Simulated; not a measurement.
# Ca2F12Ti2, PBE +U: a self-consistent calculation at fixed positions

Program: an electronic-structure code (development build), plane waves with its own PAW datasets. The cell matches entry 1533036 of the Crystallography Open Database, at 0.989 times its volume per atom.

## Input

Lengths are in Å, energies in eV and positions fractional. Keys for the starting density, mixing and convergence are left out.

```yaml
crystal:
  lattice:
    - [0.0, 3.31931245, 9.38845351]
    - [-2.87461615, -1.65966619, 9.38845351]
    - [2.87461615, -1.65966619, 9.38845351]
  atoms:
    - { symbol: Ca, position: [0.25, 0.25, 0.25] }
    - { symbol: Ca, position: [0.75, 0.75, 0.75] }
    - { symbol: F, position: [0.362, 0.362, 0.872] }
    - { symbol: F, position: [0.862, 0.862, 0.372] }
    - { symbol: F, position: [0.372, 0.862, 0.862] }
    - { symbol: F, position: [0.872, 0.362, 0.362] }
    - { symbol: F, position: [0.362, 0.872, 0.362] }
    - { symbol: F, position: [0.862, 0.372, 0.862] }
    - { symbol: F, position: [0.138, 0.138, 0.628] }
    - { symbol: F, position: [0.638, 0.638, 0.128] }
    - { symbol: F, position: [0.138, 0.628, 0.138] }
    - { symbol: F, position: [0.638, 0.128, 0.638] }
    - { symbol: F, position: [0.128, 0.638, 0.638] }
    - { symbol: F, position: [0.628, 0.138, 0.138] }
    - { symbol: Ti, position: [0.0, 0.0, 0.0] }
    - { symbol: Ti, position: [0.5, 0.5, 0.5] }
kpoints:
  mp_grid: { grid: [4, 4, 4], shift: [0.0, 0.0, 0.0] }
magnetization:
  spin_polarized: false
scf:
  occupations: { method: methfessel_paxton, width: 0.2 }
hamiltonian:
  pseudopotentials: { kind: paw }
  xc: pbe
  hubbard:
    projectors: all-electron-ortho-atomic
    sites: [{ species: Ti, l: d, u_eff: 1.83 }]
basis:
  ecutwfc: 420
```

## Result

- Free energy: -18353.6770 eV per cell, -1147.1048 eV per atom (its zero depends on the PAW datasets)
- Energy extrapolated to zero smearing: -18353.6770 eV per cell
- Valence electrons: 128
- k-points at the start of the run: 13
- Spin: not polarised

Electrons near each atom are the smooth valence density's integral over a sphere (radii in Å: Ca 1.40, F 0.96, Ti 1.40). The spheres may overlap, only waves up to 11 Å⁻¹ are summed, and the values aren't ionic charges.

| Atom | Electrons |
|---|---|
| Ca 1 | 8.76 |
| Ca 2 | 8.76 |
| F 3 | 6.73 |
| F 4 | 6.73 |
| F 5 | 6.73 |
| F 6 | 6.73 |
| F 7 | 6.73 |
| F 8 | 6.73 |
| F 9 | 6.73 |
| F 10 | 6.73 |
| F 11 | 6.73 |
| F 12 | 6.73 |
| F 13 | 6.73 |
| F 14 | 6.73 |
| Ti 15 | 11.81 |
| Ti 16 | 11.81 |

Eigenvalues of the Hubbard occupation matrices (for one spin):

- Ti 15 3d: 0.15 0.16 0.16 0.26 0.26
- Ti 16 3d: 0.15 0.16 0.16 0.26 0.26

Long-wave Fourier components of the smooth valence density, as the integral over the cell of the density times exp(-iG·r), in electrons:

| h k l | d, Å | Re | Im |
|---|---|---|---|
| 0 1 1 | 4.694 | 4.17 | 0.00 |
| 1 0 1 | 4.694 | 4.17 | 0.00 |
| 1 1 0 | 4.694 | 4.17 | 0.00 |
| 2 2 2 | 4.694 | 30.9 | 0.00 |
| 1 1 2 | 4.065 | 54.2 | 0.00 |
| 1 2 1 | 4.065 | 54.2 | 0.00 |
| 2 1 1 | 4.065 | 54.2 | 0.00 |
| 0 1 -1 | 2.875 | 2.99 | 0.00 |
| 1 0 -1 | 2.875 | 2.99 | 0.00 |
| 1 -1 0 | 2.875 | 2.99 | 0.00 |
| 2 3 3 | 2.875 | 4.72 | 0.00 |
| 3 2 3 | 2.875 | 4.72 | 0.00 |
| 3 3 2 | 2.875 | 4.72 | 0.00 |
| 0 0 2 | 2.451 | -4.59 | 0.00 |

This state isn't known to be the ground state.
